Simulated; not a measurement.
# Si4Tb2, r2SCAN: a self-consistent calculation at fixed positions

Program: an electronic-structure code (development build), plane waves with its own PAW datasets. The cell matches entry 4344492 of the Crystallography Open Database, at 1.035 times its volume per atom.

## Input

Lengths are in Å, energies in eV and positions fractional. Keys for the starting density, mixing and convergence are left out.

```yaml
crystal:
  lattice:
    - [3.88443606, 0.0, 4.18790763]
    - [-1.94221803, 3.36402278, 0.0]
    - [3.88443606, 0.0, -4.18790763]
  atoms:
    - { symbol: Si, position: [0.41665, 0.6667, 0.91665] }
    - { symbol: Si, position: [0.91665, 0.6667, 0.41665] }
    - { symbol: Si, position: [0.0833, 0.3333, 0.5833] }
    - { symbol: Si, position: [0.5833, 0.3333, 0.0833] }
    - { symbol: Tb, position: [0.0, 0.0, 0.0] }
    - { symbol: Tb, position: [0.5, 0.0, 0.5] }
kpoints:
  mp_grid: { grid: [4, 5, 4], shift: [0.5, 0.0, 0.5] }
magnetization:
  spin_polarized: true
scf:
  occupations: { method: methfessel_paxton, width: 0.0663 }
hamiltonian:
  pseudopotentials: { kind: paw }
  xc: r2scan
basis:
  ecutwfc: 500
```

## Result

- Free energy: -22473.3263 eV per cell, -3745.5544 eV per atom (its zero depends on the PAW datasets)
- Energy extrapolated to zero smearing: -22473.3267 eV per cell
- Valence electrons: 54
- k-points at the start of the run: 40 (the crystal's symmetry wasn't imposed)
- Spin: collinear
- Total spin moment of the cell: about 0.0 μB

Electrons near each atom are the smooth valence density's integral over a sphere (radii in Å: Si 1.40, Tb 1.40). The spheres may overlap, only waves up to 11 Å⁻¹ are summed, and the values aren't ionic charges. The spin moments are the program's own, from other spheres that don't overlap.

| Atom | Electrons | Spin moment, μB |
|---|---|---|
| Si 1 | 3.88 | 0.00 |
| Si 2 | 3.88 | 0.00 |
| Si 3 | 3.88 | 0.00 |
| Si 4 | 3.88 | 0.00 |
| Tb 5 | 16.81 | -5.97 |
| Tb 6 | 16.81 | 5.97 |

Long-wave Fourier components of the smooth valence density, as its integral over the cell times exp(-iG·r), in electrons:

| h k l | d, Å | Re | Im |
|---|---|---|---|
| 1 0 -1 | 4.188 | 20.0 | 0.00 |
| 0 1 0 | 3.364 | 22.1 | 0.00 |
| 1 0 1 | 3.364 | 22.0 | 0.00 |
| 1 -1 1 | 3.364 | 22.0 | 0.00 |
| 1 1 -1 | 2.623 | 21.8 | 0.00 |
| 1 -1 -1 | 2.623 | 21.8 | 0.00 |
| 0 0 2 | 2.623 | 21.8 | 0.00 |
| 0 1 -2 | 2.623 | 21.8 | 0.00 |
| 2 0 0 | 2.623 | 21.8 | 0.00 |
| 2 -1 0 | 2.623 | 21.8 | 0.00 |
| 2 0 -2 | 2.094 | 16.4 | 0.00 |
| 1 1 1 | 1.942 | 14.4 | 0.00 |
| 1 -2 1 | 1.942 | 14.5 | 0.00 |
| 2 -1 2 | 1.942 | 14.4 | 0.00 |

This state isn't known to be the ground state. An open f shell has many self-consistent states, and a run often ends in a higher one.
